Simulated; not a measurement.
# Ag2F8Au2, PBE: a self-consistent calculation at fixed positions

Program: an electronic-structure code (development build), plane waves with its own PAW datasets. The cell is strained, with displaced atoms. It was generated, and needn't be a real material.

## Input

Lengths are in Å, energies in eV and positions fractional. Keys for the starting density, mixing and convergence are left out.

```yaml
crystal:
  lattice:
    - [0.086296, 6.046169, 0.259194]
    - [6.108646, 0.086296, -0.178875]
    - [3.264525, 2.824166, -5.452096]
  atoms:
    - { symbol: Ag, position: [0.246174, 0.245202, 0.507443] }
    - { symbol: Ag, position: [0.75206, 0.782603, 0.488573] }
    - { symbol: F, position: [0.53381, 0.039361, 0.256109] }
    - { symbol: F, position: [0.053571, 0.213362, 0.24154] }
    - { symbol: F, position: [0.188823, 0.716176, 0.23484] }
    - { symbol: F, position: [0.729458, 0.573884, 0.23446] }
    - { symbol: F, position: [0.959336, 0.801409, 0.762453] }
    - { symbol: F, position: [0.441893, 0.96598, 0.752505] }
    - { symbol: F, position: [0.288371, 0.438339, 0.771228] }
    - { symbol: F, position: [0.780731, 0.275834, 0.758513] }
    - { symbol: Au, position: [0.518074, 0.990933, 0.982672] }
    - { symbol: Au, position: [0.996321, 0.483614, 0.024351] }
kpoints:
  mp_grid: { grid: [4, 4, 4], shift: [0.5, 0.5, 0.0] }
magnetization:
  spin_polarized: false
scf:
  occupations: { method: fermi_dirac }
  lower_state_search: "off"
hamiltonian:
  pseudopotentials: { kind: paw }
  xc: pbe
basis:
  ecutwfc: 420
```

## Result

- Free energy: -47936.3127 eV per cell, -3994.6927 eV per atom (its zero depends on the PAW datasets)
- Energy extrapolated to zero smearing: -47936.3111 eV per cell
- Valence electrons: 132
- k-points at the start of the run: 32
- Spin: not polarised

Electrons near each atom are the smooth valence density's integral over a sphere (radii in Å: Ag 1.40, F 0.96, Au 1.40). The spheres may overlap, only waves up to 11 Å⁻¹ are summed, and the values aren't ionic charges.

| Atom | Electrons |
|---|---|
| Ag 1 | 17.66 |
| Ag 2 | 17.67 |
| F 3 | 6.62 |
| F 4 | 6.84 |
| F 5 | 6.60 |
| F 6 | 6.63 |
| F 7 | 6.67 |
| F 8 | 6.69 |
| F 9 | 6.60 |
| F 10 | 6.69 |
| Au 11 | 18.02 |
| Au 12 | 18.39 |

Long-wave Fourier components of the smooth valence density, as the integral over the cell of the density times exp(-iG·r), in electrons:

| h k l | d, Å | Re | Im |
|---|---|---|---|
| 1 0 0 | 5.487 | 2.00 | 1.17 |
| 0 1 1 | 5.471 | -0.88 | 4.74 |
| 0 0 1 | 5.469 | 1.90 | -1.12 |
| 0 1 0 | 5.192 | 5.77 | -0.95 |
| 1 0 1 | 5.092 | 2.39 | -3.81 |
| 1 1 1 | 4.358 | -10.6 | 1.28 |
| 1 -1 0 | 4.219 | -9.25 | 4.22 |
| 1 -1 -1 | 3.523 | -52.5 | 0.06 |
| 1 1 0 | 3.441 | -55.4 | 2.36 |
| 1 1 2 | 3.376 | -52.6 | 0.36 |
| 1 0 -1 | 3.249 | -1.31 | 5.69 |
| 0 1 2 | 3.218 | -0.80 | 6.29 |
| 1 -1 1 | 3.184 | -49.5 | 0.95 |
| 0 2 1 | 3.049 | 24.5 | 0.41 |

This state isn't known to be the ground state.
